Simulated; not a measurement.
# I2H2Br2, PBE: a self-consistent calculation at fixed positions

Program: an electronic-structure code (development build), plane waves with its own PAW datasets. The cell is a known structure type with other elements put in, then strained and with its atoms displaced. It was generated, and needn't be a real material.

## Input

Lengths are in Å, energies in eV and positions fractional. Keys for the starting density, mixing and convergence are left out.

```yaml
crystal:
  lattice:
    - [4.67959, -0.064822, -0.013025]
    - [-0.064822, 4.718378, -0.007676]
    - [-0.021199, -0.012492, 7.660724]
  atoms:
    - { symbol: I, position: [0.025114, 0.538303, 0.20738] }
    - { symbol: I, position: [0.478369, 0.996209, 0.859536] }
    - { symbol: H, position: [0.972651, 0.969368, 0.96699] }
    - { symbol: H, position: [0.578195, 0.513353, 0.98727] }
    - { symbol: Br, position: [0.998084, 0.47176, 0.714754] }
    - { symbol: Br, position: [0.432174, 0.948177, 0.28787] }
kpoints:
  mp_grid: { grid: [4, 4, 3], shift: [0.0, 0.0, 0.0] }
magnetization:
  spin_polarized: false
scf:
  occupations: { method: fermi_dirac }
  lower_state_search: "off"
hamiltonian:
  pseudopotentials: { kind: paw }
  xc: pbe
basis:
  ecutwfc: 420
```

## Result

- Free energy: -20619.5209 eV per cell, -3436.5868 eV per atom (its zero depends on the PAW datasets)
- Energy extrapolated to zero smearing: -20619.4267 eV per cell
- Valence electrons: 50
- k-points at the start of the run: 26
- Spin: not polarised

Electrons near each atom are the smooth valence density's integral over a sphere (radii in Å: I 1.40, H 0.66, Br 1.40). The spheres may overlap, only waves up to 11 Å⁻¹ are summed, and the values aren't ionic charges.

| Atom | Electrons |
|---|---|
| I 1 | 14.86 |
| I 2 | 14.79 |
| H 3 | 0.44 |
| H 4 | 0.43 |
| Br 5 | 5.88 |
| Br 6 | 5.91 |

Long-wave Fourier components of the smooth valence density, as its integral over the cell times exp(-iG·r), in electrons:

| h k l | d, Å | Re | Im |
|---|---|---|---|
| 0 0 1 | 7.661 | 12.8 | -2.59 |
| 0 1 0 | 4.717 | 0.07 | 4.44 |
| 1 0 0 | 4.678 | 0.57 | -5.32 |
| 0 1 -1 | 4.023 | -0.05 | -12.1 |
| 0 1 1 | 4.011 | 9.22 | 14.1 |
| 1 0 -1 | 4.003 | -2.10 | 12.4 |
| 1 0 1 | 3.983 | -6.85 | -13.8 |
| 0 0 2 | 3.830 | -18.3 | 6.06 |
| 1 -1 0 | 3.368 | -27.3 | -2.18 |
| 1 1 0 | 3.277 | -25.3 | -0.54 |
| 1 -1 -1 | 3.085 | -6.05 | -3.29 |
| 1 -1 1 | 3.082 | -7.45 | 0.83 |
| 1 1 -1 | 3.020 | -10.3 | -0.25 |
| 1 1 1 | 3.006 | -3.11 | 1.44 |

This state isn't known to be the ground state.
